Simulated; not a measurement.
# La6Se6, a composed functional: a self-consistent calculation at fixed positions

Program: an electronic-structure code (development build), plane waves with its own PAW datasets. The cell is a slab in vacuum. It was generated, and needn't be a real material.

## Input

Lengths are in Å, energies in eV and positions fractional. Keys for the starting density, mixing and convergence are left out.

```yaml
crystal:
  lattice:
    - [4.329993, 0.0, 0.0]
    - [2.113281, -3.730132, 0.0]
    - [0.0, 0.0, 33.625365]
  atoms:
    - { symbol: La, position: [0.05501, 0.100413, 0.026295] }
    - { symbol: La, position: [0.422638, 0.382216, 0.135817] }
    - { symbol: La, position: [0.758885, 0.682617, 0.242101] }
    - { symbol: La, position: [0.092756, 0.041596, 0.344601] }
    - { symbol: La, position: [0.413092, 0.317868, 0.451334] }
    - { symbol: La, position: [0.727859, 0.632224, 0.556145] }
    - { symbol: Se, position: [0.739307, 0.743769, 0.079357] }
    - { symbol: Se, position: [0.091189, 0.025132, 0.18747] }
    - { symbol: Se, position: [0.41777, 0.360135, 0.294851] }
    - { symbol: Se, position: [0.765705, 0.681549, 0.394839] }
    - { symbol: Se, position: [0.085112, 0.965034, 0.504683] }
    - { symbol: Se, position: [0.415631, 0.29117, 0.609765] }
kpoints:
  mp_grid: { grid: [5, 5, 1], shift: [0.0, 0.0, 0.0] }
magnetization:
  spin_polarized: false
scf:
  occupations: { method: fermi_dirac }
  lower_state_search: "off"
hamiltonian:
  pseudopotentials: { kind: paw }
  xc: { exchange: r2scan, correlation: pbesol }
basis:
  ecutwfc: 500
```

## Result

- Free energy: -70578.4955 eV per cell, -5881.5413 eV per atom (its zero depends on the PAW datasets)
- Energy extrapolated to zero smearing: -70578.3828 eV per cell
- Valence electrons: 162
- k-points at the start of the run: 13
- Spin: not polarised

Electrons near each atom are the smooth valence density's integral over a sphere (radii in Å: La 1.40, Se 1.40). The spheres may overlap, only waves up to 11 Å⁻¹ are summed, and the values aren't ionic charges.

| Atom | Electrons |
|---|---|
| La 1 | 8.12 |
| La 2 | 8.17 |
| La 3 | 8.19 |
| La 4 | 8.21 |
| La 5 | 8.17 |
| La 6 | 8.13 |
| Se 7 | 15.18 |
| Se 8 | 15.22 |
| Se 9 | 15.26 |
| Se 10 | 15.23 |
| Se 11 | 15.25 |
| Se 12 | 14.98 |

Long-wave Fourier components of the smooth valence density, as its integral over the cell times exp(-iG·r), in electrons:

| h k l | d, Å | Re | Im |
|---|---|---|---|
| 0 0 1 | 33.625 | -33.4 | -66.2 |
| 0 0 2 | 16.813 | 17.4 | -23.1 |
| 0 0 3 | 11.209 | -5.53 | -0.20 |
| 0 0 4 | 8.406 | -6.76 | -20.9 |
| 0 0 5 | 6.725 | 5.48 | -4.29 |
| 0 0 6 | 5.604 | -4.83 | -3.09 |
| 0 0 7 | 4.804 | -8.83 | -13.6 |
| 0 0 8 | 4.203 | 1.35 | -3.98 |
| 1 0 0 | 3.767 | -0.44 | -0.15 |
| 1 0 1 | 3.744 | 10.8 | 1.28 |
| 1 0 -1 | 3.744 | 3.59 | 13.8 |
| 0 0 9 | 3.736 | -32.0 | 18.6 |
| 0 1 0 | 3.730 | 4.96 | -1.36 |
| 1 1 0 | 3.722 | -4.88 | 2.69 |

This state isn't known to be the ground state.
